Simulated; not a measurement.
# Cs4Sm4Mn4Se12, RPBE: a self-consistent calculation at fixed positions

Program: an electronic-structure code (development build), plane waves with its own PAW datasets. The cell is disordered. It was generated, and needn't be a real material.

## Input

Lengths are in Å, energies in eV and positions fractional. Keys for the starting density, mixing and convergence are left out.

```yaml
crystal:
  lattice:
    - [9.384094, -2.263521, 0.985764]
    - [0.489428, 9.520427, -0.296428]
    - [2.138751, 0.605082, 9.723421]
  atoms:
    - { symbol: Cs, position: [0.313278, 0.148162, 0.216161] }
    - { symbol: Cs, position: [0.213704, 0.828646, 0.918264] }
    - { symbol: Cs, position: [0.567711, 0.673159, 0.01667] }
    - { symbol: Cs, position: [0.626063, 0.858759, 0.551996] }
    - { symbol: Sm, position: [0.842924, 0.405742, 0.011618] }
    - { symbol: Sm, position: [0.125457, 0.519872, 0.659744] }
    - { symbol: Sm, position: [0.641707, 0.093864, 0.878216] }
    - { symbol: Sm, position: [0.689631, 0.337291, 0.555636] }
    - { symbol: Mn, position: [0.663982, 0.150153, 0.282703] }
    - { symbol: Mn, position: [0.208852, 0.78743, 0.401893] }
    - { symbol: Mn, position: [0.433856, 0.50554, 0.74367] }
    - { symbol: Mn, position: [0.965664, 0.817045, 0.278943] }
    - { symbol: Se, position: [0.318127, 0.201473, 0.803108] }
    - { symbol: Se, position: [0.905616, 0.919722, 0.841976] }
    - { symbol: Se, position: [0.800012, 0.940671, 0.127032] }
    - { symbol: Se, position: [0.981041, 0.184304, 0.158606] }
    - { symbol: Se, position: [0.363999, 0.325714, 0.509471] }
    - { symbol: Se, position: [0.996342, 0.224588, 0.462056] }
    - { symbol: Se, position: [0.311519, 0.008664, 0.573557] }
    - { symbol: Se, position: [0.233427, 0.435145, 0.032948] }
    - { symbol: Se, position: [0.998869, 0.947843, 0.551622] }
    - { symbol: Se, position: [0.083829, 0.172399, 0.695579] }
    - { symbol: Se, position: [0.572622, 0.559729, 0.358619] }
    - { symbol: Se, position: [0.247776, 0.515577, 0.298201] }
kpoints:
  mp_grid: { grid: [2, 2, 2], shift: [0.5, 0.0, 0.0] }
magnetization:
  spin_polarized: false
scf:
  occupations: { method: fermi_dirac }
  lower_state_search: "off"
hamiltonian:
  pseudopotentials: { kind: paw }
  xc: rpbe
basis:
  ecutwfc: 420
```

## Result

- Free energy: -137026.6377 eV per cell, -5709.4432 eV per atom (its zero depends on the PAW datasets)
- Energy extrapolated to zero smearing: -137024.2537 eV per cell
- Valence electrons: 352
- k-points at the start of the run: 4
- Spin: not polarised

Electrons near each atom are the smooth valence density's integral over a sphere (radii in Å: Cs 1.40, Sm 1.40, Mn 1.40, Se 1.40). The spheres may overlap, only waves up to 11 Å⁻¹ are summed, and the values aren't ionic charges.

| Atom | Electrons |
|---|---|
| Cs 1 | 6.71 |
| Cs 2 | 6.71 |
| Cs 3 | 6.72 |
| Cs 4 | 6.70 |
| Sm 5 | 13.62 |
| Sm 6 | 13.60 |
| Sm 7 | 13.64 |
| Sm 8 | 13.58 |
| Mn 9 | 13.86 |
| Mn 10 | 13.84 |
| Mn 11 | 13.88 |
| Mn 12 | 13.78 |
| Se 13 | 14.80 |
| Se 14 | 14.88 |
| Se 15 | 14.82 |
| Se 16 | 14.77 |
| Se 17 | 14.78 |
| Se 18 | 14.80 |
| Se 19 | 14.79 |
| Se 20 | 14.76 |
| Se 21 | 14.80 |
| Se 22 | 14.81 |
| Se 23 | 14.78 |
| Se 24 | 14.75 |

Long-wave Fourier components of the smooth valence density, as its integral over the cell times exp(-iG·r), in electrons:

| h k l | d, Å | Re | Im |
|---|---|---|---|
| 0 0 1 | 9.489 | -35.9 | -0.60 |
| 0 1 0 | 9.322 | 17.9 | -50.3 |
| 1 0 0 | 9.078 | 29.3 | -29.2 |
| 1 0 1 | 7.870 | 29.1 | 24.1 |
| 1 -1 0 | 7.306 | 49.5 | 31.5 |
| 0 1 1 | 7.017 | 18.4 | 14.1 |
| 0 1 -1 | 6.335 | -19.7 | -4.37 |
| 1 -1 1 | 6.318 | 6.83 | 44.0 |
| 1 1 0 | 5.918 | 38.7 | 38.1 |
| 1 1 1 | 5.749 | -16.1 | -1.95 |
| 1 0 -1 | 5.741 | -19.5 | 42.2 |
| 1 -1 -1 | 5.373 | -25.9 | 13.8 |
| 1 0 2 | 4.858 | -0.58 | -18.9 |
| 0 0 2 | 4.745 | 2.27 | -1.93 |

This state isn't known to be the ground state.
